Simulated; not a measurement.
# P2Co2Nb8, r2SCAN: a self-consistent calculation at fixed positions

Program: an electronic-structure code (development build), plane waves with its own PAW datasets. The cell is strained, with displaced atoms. It was generated, and needn't be a real material.

## Input

Lengths are in Å, energies in eV and positions fractional. Keys for the starting density, mixing and convergence are left out.

```yaml
crystal:
  lattice:
    - [6.050493, -0.021561, -0.00211]
    - [-0.021561, 6.042602, -0.00492]
    - [-0.001723, -0.004018, 4.99304]
  atoms:
    - { symbol: P, position: [0.499755, 0.514196, 0.256148] }
    - { symbol: P, position: [0.492442, 0.505189, 0.773765] }
    - { symbol: Co, position: [0.013339, 0.99993, 0.257427] }
    - { symbol: Co, position: [0.999503, 0.989473, 0.737699] }
    - { symbol: Nb, position: [0.154589, 0.661211, 0.99298] }
    - { symbol: Nb, position: [0.340553, 0.1723, 0.010044] }
    - { symbol: Nb, position: [0.845105, 0.323956, 0.019985] }
    - { symbol: Nb, position: [0.677158, 0.852799, 0.991555] }
    - { symbol: Nb, position: [0.165693, 0.33856, 0.510322] }
    - { symbol: Nb, position: [0.331033, 0.824351, 0.510573] }
    - { symbol: Nb, position: [0.839789, 0.66902, 0.498836] }
    - { symbol: Nb, position: [0.658108, 0.165544, 0.501841] }
kpoints:
  mp_grid: { grid: [3, 3, 4], shift: [0.5, 0.0, 0.5] }
magnetization:
  spin_polarized: false
scf:
  occupations: { method: fermi_dirac }
  lower_state_search: "off"
hamiltonian:
  pseudopotentials: { kind: paw }
  xc: r2scan
basis:
  ecutwfc: 500
```

## Result

- Free energy: -48295.4987 eV per cell, -4024.6249 eV per atom (its zero depends on the PAW datasets)
- Energy extrapolated to zero smearing: -48295.3377 eV per cell
- Valence electrons: 148
- k-points at the start of the run: 18
- Spin: not polarised

Electrons near each atom are the smooth valence density's integral over a sphere (radii in Å: P 1.39, Co 1.39, Nb 1.40). The spheres may overlap, only waves up to 11 Å⁻¹ are summed, and the values aren't ionic charges.

| Atom | Electrons |
|---|---|
| P 1 | 5.29 |
| P 2 | 5.32 |
| Co 3 | 17.45 |
| Co 4 | 17.48 |
| Nb 5 | 11.56 |
| Nb 6 | 11.53 |
| Nb 7 | 11.49 |
| Nb 8 | 11.52 |
| Nb 9 | 11.52 |
| Nb 10 | 11.59 |
| Nb 11 | 11.53 |
| Nb 12 | 11.44 |

Long-wave Fourier components of the smooth valence density, as its integral over the cell times exp(-iG·r), in electrons:

| h k l | d, Å | Re | Im |
|---|---|---|---|
| 1 0 0 | 6.050 | 25.3 | -1.45 |
| 0 1 0 | 6.043 | 24.1 | 0.69 |
| 0 0 1 | 4.993 | -1.59 | 0.39 |
| 1 -1 0 | 4.291 | 15.6 | -0.55 |
| 1 1 0 | 4.260 | 15.7 | 3.84 |
| 1 0 -1 | 3.852 | -1.06 | 1.23 |
| 0 1 -1 | 3.852 | 2.10 | -1.93 |
| 1 0 1 | 3.850 | -0.67 | 0.56 |
| 0 1 1 | 3.846 | -3.51 | -1.31 |
| 1 -1 1 | 3.255 | -2.69 | 1.10 |
| 1 -1 -1 | 3.253 | 0.08 | 0.83 |
| 1 1 -1 | 3.244 | 0.91 | 1.64 |
| 1 1 1 | 3.238 | -5.21 | 0.88 |
| 2 0 0 | 3.025 | 4.04 | -1.26 |

This state isn't known to be the ground state.
